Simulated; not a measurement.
# Hf2Te2Ge2, r2SCAN: a self-consistent calculation at fixed positions

Program: an electronic-structure code (development build), plane waves with its own PAW datasets. The cell is strained, with displaced atoms. It was generated, and needn't be a real material.

## Input

Lengths are in Å, energies in eV and positions fractional. Keys for the starting density, mixing and convergence are left out.

```yaml
crystal:
  lattice:
    - [4.048121, -0.07069, -0.054728]
    - [-0.07069, 3.921283, -0.036717]
    - [-0.120203, -0.080646, 8.772107]
  atoms:
    - { symbol: Hf, position: [0.993238, 0.562548, 0.255979] }
    - { symbol: Hf, position: [0.506343, 0.989797, 0.770036] }
    - { symbol: Te, position: [0.972064, 0.509695, 0.619272] }
    - { symbol: Te, position: [0.464904, 0.995104, 0.399033] }
    - { symbol: Ge, position: [0.060538, 0.06385, 0.978891] }
    - { symbol: Ge, position: [0.511441, 0.465085, 0.97553] }
kpoints:
  mp_grid: { grid: [5, 5, 2], shift: [0.0, 0.5, 0.5] }
magnetization:
  spin_polarized: false
scf:
  occupations: { method: fermi_dirac, width: 0.0171 }
  lower_state_search: "off"
hamiltonian:
  pseudopotentials: { kind: paw }
  xc: r2scan
basis:
  ecutwfc: 500
```

## Result

- Free energy: -54064.2600 eV per cell, -9010.7100 eV per atom (its zero depends on the PAW datasets)
- Energy extrapolated to zero smearing: -54064.2600 eV per cell
- Valence electrons: 112
- k-points at the start of the run: 25
- Spin: not polarised

Electrons near each atom are the smooth valence density's integral over a sphere (radii in Å: Hf 1.40, Te 1.40, Ge 1.40). The spheres may overlap, only waves up to 11 Å⁻¹ are summed, and the values aren't ionic charges.

| Atom | Electrons |
|---|---|
| Hf 1 | 23.72 |
| Hf 2 | 23.97 |
| Te 3 | 14.22 |
| Te 4 | 14.23 |
| Ge 5 | 13.10 |
| Ge 6 | 13.16 |

Long-wave Fourier components of the smooth valence density, as its integral over the cell times exp(-iG·r), in electrons:

| h k l | d, Å | Re | Im |
|---|---|---|---|
| 0 0 1 | 8.768 | 5.64 | 4.95 |
| 0 0 2 | 4.384 | -14.6 | 12.8 |
| 1 0 0 | 4.045 | -0.75 | -2.19 |
| 0 1 0 | 3.919 | 0.97 | 3.33 |
| 1 0 -1 | 3.712 | -0.92 | 22.8 |
| 1 0 1 | 3.635 | -5.47 | -27.7 |
| 0 1 -1 | 3.604 | -5.04 | -30.0 |
| 0 1 1 | 3.552 | 8.51 | 15.3 |
| 1 0 -2 | 3.015 | -7.25 | 17.1 |
| 0 1 -2 | 2.950 | -0.27 | -33.8 |
| 1 0 2 | 2.933 | 1.12 | -25.9 |
| 0 0 3 | 2.923 | 21.6 | 7.45 |
| 0 1 2 | 2.894 | 1.94 | 7.39 |
| 1 -1 0 | 2.866 | -31.1 | -11.7 |

This state isn't known to be the ground state.
